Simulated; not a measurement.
# P6O2Ca3NAs, PBE: a self-consistent calculation at fixed positions

Program: an electronic-structure code (development build), plane waves with its own PAW datasets. The cell is a stack of two films. It was generated, and needn't be a real material.

## Input

Lengths are in Å, energies in eV and positions fractional. Keys for the starting density, mixing and convergence are left out.

```yaml
crystal:
  lattice:
    - [4.770566, 0.085909, 0.017494]
    - [0.085909, 4.704234, -0.074823]
    - [0.037849, -0.161882, 10.25455]
  atoms:
    - { symbol: P, position: [0.186743, 0.973952, 0.174346] }
    - { symbol: P, position: [0.707983, 0.226486, 0.056387] }
    - { symbol: P, position: [0.209613, 0.461119, 0.177702] }
    - { symbol: P, position: [0.700313, 0.203166, 0.292153] }
    - { symbol: P, position: [0.466101, 0.709726, 0.403667] }
    - { symbol: P, position: [0.947119, 0.724706, 0.403131] }
    - { symbol: O, position: [0.697718, 0.714232, 0.178339] }
    - { symbol: O, position: [0.191573, 0.221118, 0.403221] }
    - { symbol: Ca, position: [0.244722, 0.446002, 0.627885] }
    - { symbol: Ca, position: [0.764234, 0.403594, 0.852089] }
    - { symbol: Ca, position: [0.261512, 0.927721, 0.855389] }
    - { symbol: "N", position: [0.26403, 0.40655, 0.851138] }
    - { symbol: As, position: [0.75896, 0.912098, 0.624138] }
kpoints:
  mp_grid: { grid: [4, 4, 2], shift: [0.5, 0.0, 0.5] }
magnetization:
  spin_polarized: false
scf:
  occupations: { method: fermi_dirac }
  lower_state_search: "off"
hamiltonian:
  pseudopotentials: { kind: paw }
  xc: pbe
basis:
  ecutwfc: 420
```

## Result

- Free energy: -16351.5960 eV per cell, -1257.8151 eV per atom (its zero depends on the PAW datasets)
- Energy extrapolated to zero smearing: -16351.4769 eV per cell
- Valence electrons: 92
- k-points at the start of the run: 16
- Spin: not polarised

Electrons near each atom are the smooth valence density's integral over a sphere (radii in Å: P 1.39, O 0.95, Ca 1.40, N 1.02, As 1.40). The spheres may overlap, only waves up to 11 Å⁻¹ are summed, and the values aren't ionic charges.

| Atom | Electrons |
|---|---|
| P 1 | 4.30 |
| P 2 | 4.35 |
| P 3 | 4.25 |
| P 4 | 4.07 |
| P 5 | 4.33 |
| P 6 | 4.37 |
| O 7 | 5.37 |
| O 8 | 5.40 |
| Ca 9 | 8.57 |
| Ca 10 | 8.82 |
| Ca 11 | 8.59 |
| N 12 | 4.73 |
| As 13 | 13.97 |

Long-wave Fourier components of the smooth valence density, as its integral over the cell times exp(-iG·r), in electrons:

| h k l | d, Å | Re | Im |
|---|---|---|---|
| 0 0 1 | 10.250 | -5.06 | 7.69 |
| 0 0 2 | 5.125 | -8.99 | 0.02 |
| 1 0 0 | 4.768 | 1.01 | 1.04 |
| 0 1 0 | 4.700 | 0.26 | 0.21 |
| 1 0 1 | 4.337 | -2.05 | -0.55 |
| 0 1 -1 | 4.325 | -5.50 | -5.35 |
| 1 0 -1 | 4.310 | -3.29 | -1.33 |
| 0 1 1 | 4.222 | -3.41 | -5.27 |
| 0 1 -2 | 3.520 | -8.38 | 3.62 |
| 1 0 2 | 3.505 | 14.1 | -0.09 |
| 1 0 -2 | 3.477 | -12.3 | -1.29 |
| 0 0 3 | 3.417 | -7.04 | 10.2 |
| 0 1 2 | 3.410 | 12.0 | -7.10 |
| 1 1 0 | 3.410 | -8.21 | 4.72 |

This state isn't known to be the ground state.
